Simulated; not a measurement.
# Pb4Ag4S4, PBEsol: a self-consistent calculation at fixed positions

Program: an electronic-structure code (development build), plane waves with its own PAW datasets. The cell is a known structure type with other elements put in, then strained and with its atoms displaced. It was generated, and needn't be a real material.

## Input

Lengths are in Å, energies in eV and positions fractional. Keys for the starting density, mixing and convergence are left out.

```yaml
crystal:
  lattice:
    - [4.558461, -0.093532, -0.036283]
    - [-0.152351, 7.358184, 0.032408]
    - [-0.071096, 0.038985, 8.354169]
  atoms:
    - { symbol: Pb, position: [0.008029, 0.550902, 0.724434] }
    - { symbol: Pb, position: [0.989955, 0.443408, 0.196587] }
    - { symbol: Pb, position: [0.467284, 0.050281, 0.734449] }
    - { symbol: Pb, position: [0.457164, 0.939696, 0.246359] }
    - { symbol: Ag, position: [0.997048, 0.948612, 0.49501] }
    - { symbol: Ag, position: [0.014333, 0.079271, 0.019922] }
    - { symbol: Ag, position: [0.509116, 0.440989, 0.962581] }
    - { symbol: Ag, position: [0.53435, 0.569108, 0.470994] }
    - { symbol: S, position: [0.005444, 0.229517, 0.717299] }
    - { symbol: S, position: [0.007842, 0.760148, 0.229383] }
    - { symbol: S, position: [0.473533, 0.688708, 0.766312] }
    - { symbol: S, position: [0.48281, 0.263982, 0.288974] }
kpoints:
  mp_grid: { grid: [4, 3, 2], shift: [0.5, 0.0, 0.0] }
magnetization:
  spin_polarized: false
scf:
  occupations: { method: fermi_dirac }
  lower_state_search: "off"
hamiltonian:
  pseudopotentials: { kind: paw }
  xc: pbesol
basis:
  ecutwfc: 420
```

## Result

- Free energy: -80642.7609 eV per cell, -6720.2301 eV per atom (its zero depends on the PAW datasets)
- Energy extrapolated to zero smearing: -80642.6772 eV per cell
- Valence electrons: 156
- k-points at the start of the run: 12
- Spin: not polarised

Electrons near each atom are the smooth valence density's integral over a sphere (radii in Å: Pb 1.40, Ag 1.40, S 1.32). The spheres may overlap, only waves up to 11 Å⁻¹ are summed, and the values aren't ionic charges.

| Atom | Electrons |
|---|---|
| Pb 1 | 12.29 |
| Pb 2 | 12.16 |
| Pb 3 | 12.06 |
| Pb 4 | 12.22 |
| Ag 5 | 17.96 |
| Ag 6 | 17.93 |
| Ag 7 | 18.01 |
| Ag 8 | 17.93 |
| S 9 | 5.43 |
| S 10 | 5.48 |
| S 11 | 5.48 |
| S 12 | 5.32 |

Long-wave Fourier components of the smooth valence density, as its integral over the cell times exp(-iG·r), in electrons:

| h k l | d, Å | Re | Im |
|---|---|---|---|
| 0 0 1 | 8.353 | -0.30 | -1.34 |
| 0 1 0 | 7.353 | -1.68 | -1.84 |
| 0 1 1 | 5.543 | -1.61 | -28.8 |
| 0 1 -1 | 5.496 | -6.83 | -19.5 |
| 1 0 0 | 4.555 | 0.94 | -3.02 |
| 0 0 2 | 4.177 | 6.72 | -2.02 |
| 1 0 -1 | 4.027 | 1.42 | -0.57 |
| 1 0 1 | 3.972 | 3.04 | -6.36 |
| 1 -1 0 | 3.946 | 22.1 | -5.03 |
| 1 1 0 | 3.803 | 20.2 | -12.0 |
| 0 2 0 | 3.677 | 53.8 | -5.51 |
| 0 1 2 | 3.645 | -2.08 | -9.86 |
| 0 1 -2 | 3.618 | 3.33 | 5.48 |
| 1 -1 -1 | 3.594 | -2.17 | 3.03 |

This state isn't known to be the ground state.
